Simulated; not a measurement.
# S8Sb2Cu6, PBE: a self-consistent calculation at fixed positions

Program: an electronic-structure code (development build), plane waves with its own PAW datasets. The cell is a slab in vacuum. It was generated, and needn't be a real material.

## Input

Lengths are in Å, energies in eV and positions fractional. Keys for the starting density, mixing and convergence are left out.

```yaml
crystal:
  lattice:
    - [7.541604, 0.0, 0.0]
    - [3.757556, 6.566966, 0.0]
    - [0.0, 0.0, 13.756756]
  atoms:
    - { symbol: S, position: [0.148063, 0.239074, 0.079468] }
    - { symbol: S, position: [0.012459, 0.014523, 0.21647] }
    - { symbol: S, position: [0.175141, 0.710991, 0.086123] }
    - { symbol: S, position: [0.668995, 0.209232, 0.415276] }
    - { symbol: S, position: [0.32686, 0.370254, 0.309122] }
    - { symbol: S, position: [0.181945, 0.233395, 0.436748] }
    - { symbol: S, position: [0.673478, 0.20608, 0.106115] }
    - { symbol: S, position: [0.145944, 0.722994, 0.421257] }
    - { symbol: Sb, position: [0.337526, 0.351827, 0.132158] }
    - { symbol: Sb, position: [0.004145, 0.02985, 0.365518] }
    - { symbol: Cu, position: [0.187674, 0.183832, 0.25244] }
    - { symbol: Cu, position: [0.159318, 0.713, 0.251491] }
    - { symbol: Cu, position: [0.498797, 0.532245, 0.014005] }
    - { symbol: Cu, position: [0.506458, 0.049839, 0.034451] }
    - { symbol: Cu, position: [0.691052, 0.174748, 0.246041] }
    - { symbol: Cu, position: [0.034871, 0.524573, 0.029298] }
kpoints:
  mp_grid: { grid: [3, 3, 1], shift: [0.5, 0.5, 0.0] }
magnetization:
  spin_polarized: false
scf:
  occupations: { method: fermi_dirac }
  lower_state_search: "off"
hamiltonian:
  pseudopotentials: { kind: paw }
  xc: pbe
basis:
  ecutwfc: 420
```

## Result

- Free energy: -59921.7529 eV per cell, -3745.1096 eV per atom (its zero depends on the PAW datasets)
- Energy extrapolated to zero smearing: -59921.6158 eV per cell
- Valence electrons: 192
- k-points at the start of the run: 5
- Spin: not polarised

Electrons near each atom are the smooth valence density's integral over a sphere (radii in Å: S 1.32, Sb 1.40, Cu 1.40). The spheres may overlap, only waves up to 11 Å⁻¹ are summed, and the values aren't ionic charges.

| Atom | Electrons |
|---|---|
| S 1 | 5.87 |
| S 2 | 6.16 |
| S 3 | 5.47 |
| S 4 | 5.34 |
| S 5 | 5.41 |
| S 6 | 5.10 |
| S 7 | 5.90 |
| S 8 | 5.47 |
| Sb 9 | 13.91 |
| Sb 10 | 13.90 |
| Cu 11 | 18.75 |
| Cu 12 | 19.12 |
| Cu 13 | 18.24 |
| Cu 14 | 18.43 |
| Cu 15 | 19.38 |
| Cu 16 | 18.86 |

Long-wave Fourier components of the smooth valence density, as its integral over the cell times exp(-iG·r), in electrons:

| h k l | d, Å | Re | Im |
|---|---|---|---|
| 0 0 1 | 13.757 | 53.5 | -115 |
| 0 0 2 | 6.878 | 1.28 | -17.2 |
| 0 1 0 | 6.567 | 1.14 | -40.8 |
| 1 0 0 | 6.546 | 6.29 | -42.6 |
| 1 1 0 | 6.534 | 13.6 | 43.6 |
| 0 1 1 | 5.926 | -62.0 | -19.1 |
| 0 1 -1 | 5.926 | 3.32 | 12.9 |
| 1 0 1 | 5.911 | -59.3 | -24.9 |
| 1 0 -1 | 5.911 | 1.68 | 8.89 |
| 1 1 1 | 5.902 | 6.28 | -3.70 |
| 1 1 -1 | 5.902 | -53.6 | 35.6 |
| 0 1 2 | 4.750 | -37.2 | 31.6 |
| 0 1 -2 | 4.750 | -22.5 | -1.95 |
| 1 0 2 | 4.742 | -32.8 | 28.7 |

This state isn't known to be the ground state.
